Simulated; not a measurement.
# O, a composed functional: a self-consistent calculation at fixed positions

Program: an electronic-structure code (development build), plane waves with its own PAW datasets. The system is an isolated atom, molecule or cluster in a periodic box.

## Input

Lengths are in Å, energies in eV and positions fractional. Keys for the starting density, mixing and convergence are left out.

```yaml
crystal:
  lattice:
    - [8.49907, 0.0, 0.0]
    - [0.0, 8.285161, 0.0]
    - [0.0, 0.0, 9.528945]
  atoms:
    - { symbol: O, position: [0.153488, 0.913755, 0.3651] }
kpoints:
  mp_grid: { grid: [1, 1, 1], shift: [0.0, 0.0, 0.0] }
magnetization:
  spin_polarized: false
scf:
  occupations: { method: gaussian, width: 0.1234 }
  lower_state_search: "off"
hamiltonian:
  pseudopotentials: { kind: paw }
  xc: { exchange: r2scan, correlation: pbe }
basis:
  ecutwfc: 500
```

## Result

- Free energy: -560.2055 eV per cell, -560.2055 eV per atom (its zero depends on the PAW datasets)
- Energy extrapolated to zero smearing: -560.1103 eV per cell
- Valence electrons: 6
- k-points at the start of the run: 1
- Spin: not polarised

Electrons near each atom are the smooth valence density's integral over a sphere (radii in Å: O 0.95). The spheres may overlap, only waves up to 11 Å⁻¹ are summed, and the values aren't ionic charges.

| Atom | Electrons |
|---|---|
| O 1 | 5.03 |

Long-wave Fourier components of the smooth valence density, as its integral over the cell times exp(-iG·r), in electrons:

| h k l | d, Å | Re | Im |
|---|---|---|---|
| 0 0 1 | 9.529 | -3.82 | -4.33 |
| 1 0 0 | 8.499 | 3.26 | -4.70 |
| 0 1 0 | 8.285 | 4.89 | 2.94 |
| 1 0 1 | 6.343 | -5.47 | 0.64 |
| 1 0 -1 | 6.343 | 1.32 | 5.35 |
| 0 1 1 | 6.252 | -0.99 | -5.41 |
| 0 1 -1 | 6.252 | -5.24 | 1.65 |
| 1 1 0 | 5.933 | 4.96 | -2.23 |
| 1 -1 0 | 5.933 | 0.35 | -5.43 |
| 1 1 1 | 5.036 | -4.78 | -2.16 |
| 1 1 -1 | 5.036 | -1.55 | 5.01 |
| 1 -1 1 | 5.036 | -4.15 | 3.21 |
| 1 -1 -1 | 5.036 | 3.70 | 3.72 |
| 0 0 2 | 4.764 | -0.64 | 5.13 |

This state isn't known to be the ground state.
